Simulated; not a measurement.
# MoFeBa2O6, PBE: a self-consistent calculation at fixed positions

Program: an electronic-structure code (development build), plane waves with its own PAW datasets. The cell is a known structure type with other elements put in, at an estimated volume. It was generated, and needn't be a real material.

## Input

Lengths are in Å, energies in eV and positions fractional. Keys for the starting density, mixing and convergence are left out.

```yaml
crystal:
  lattice:
    - [-2.853228, 2.853228, 4.028432]
    - [2.853228, -2.853228, 4.028432]
    - [2.853228, 2.853228, -4.028432]
  atoms:
    - { symbol: Mo, position: [0.0, 0.0, 0.0] }
    - { symbol: Fe, position: [0.5, 0.5, 0.0] }
    - { symbol: Ba, position: [0.75, 0.25, 0.5] }
    - { symbol: Ba, position: [0.25, 0.75, 0.5] }
    - { symbol: O, position: [0.24, 0.238, 0.478] }
    - { symbol: O, position: [0.238, 0.76, 0.998] }
    - { symbol: O, position: [0.76, 0.762, 0.522] }
    - { symbol: O, position: [0.762, 0.24, 0.002] }
    - { symbol: O, position: [0.236, 0.236, 0.0] }
    - { symbol: O, position: [0.764, 0.764, 0.0] }
kpoints:
  mp_grid: { grid: [4, 4, 5], shift: [0.0, 0.0, 0.0] }
magnetization:
  spin_polarized: false
scf:
  occupations: { method: gaussian, width: 0.2769 }
  lower_state_search: "off"
hamiltonian:
  pseudopotentials: { kind: paw }
  xc: pbe
basis:
  ecutwfc: 420
```

## Result

- Free energy: -24747.1256 eV per cell, -2474.7126 eV per atom (its zero depends on the PAW datasets)
- Energy extrapolated to zero smearing: -24747.0891 eV per cell
- Valence electrons: 86
- k-points at the start of the run: 42
- Spin: not polarised

Electrons near each atom are the smooth valence density's integral over a sphere (radii in Å: Mo 1.40, Fe 1.40, Ba 1.40, O 0.95). The spheres may overlap, only waves up to 11 Å⁻¹ are summed, and the values aren't ionic charges.

| Atom | Electrons |
|---|---|
| Mo 1 | 13.81 |
| Fe 2 | 15.60 |
| Ba 3 | 7.41 |
| Ba 4 | 7.41 |
| O 5 | 5.70 |
| O 6 | 5.70 |
| O 7 | 5.70 |
| O 8 | 5.70 |
| O 9 | 5.71 |
| O 10 | 5.71 |

Long-wave Fourier components of the smooth valence density, as its integral over the cell times exp(-iG·r), in electrons:

| h k l | d, Å | Re | Im |
|---|---|---|---|
| 0 1 0 | 4.657 | -0.75 | 0.00 |
| 0 1 -1 | 4.657 | -0.75 | 0.00 |
| 1 0 0 | 4.657 | -0.75 | 0.00 |
| 1 0 -1 | 4.657 | -0.75 | 0.00 |
| 0 0 1 | 4.035 | 22.3 | 0.00 |
| 1 -1 0 | 4.035 | 22.3 | 0.00 |
| 1 1 -1 | 4.028 | 22.4 | 0.00 |
| 1 -1 1 | 2.853 | 15.8 | 0.00 |
| 1 -1 -1 | 2.853 | 15.8 | 0.00 |
| 0 2 -1 | 2.851 | 15.9 | 0.00 |
| 1 1 0 | 2.851 | 15.9 | 0.00 |
| 1 1 -2 | 2.851 | 15.9 | 0.00 |
| 2 0 -1 | 2.851 | 15.9 | 0.00 |
| 0 1 1 | 2.433 | -4.64 | 0.00 |

This state isn't known to be the ground state.
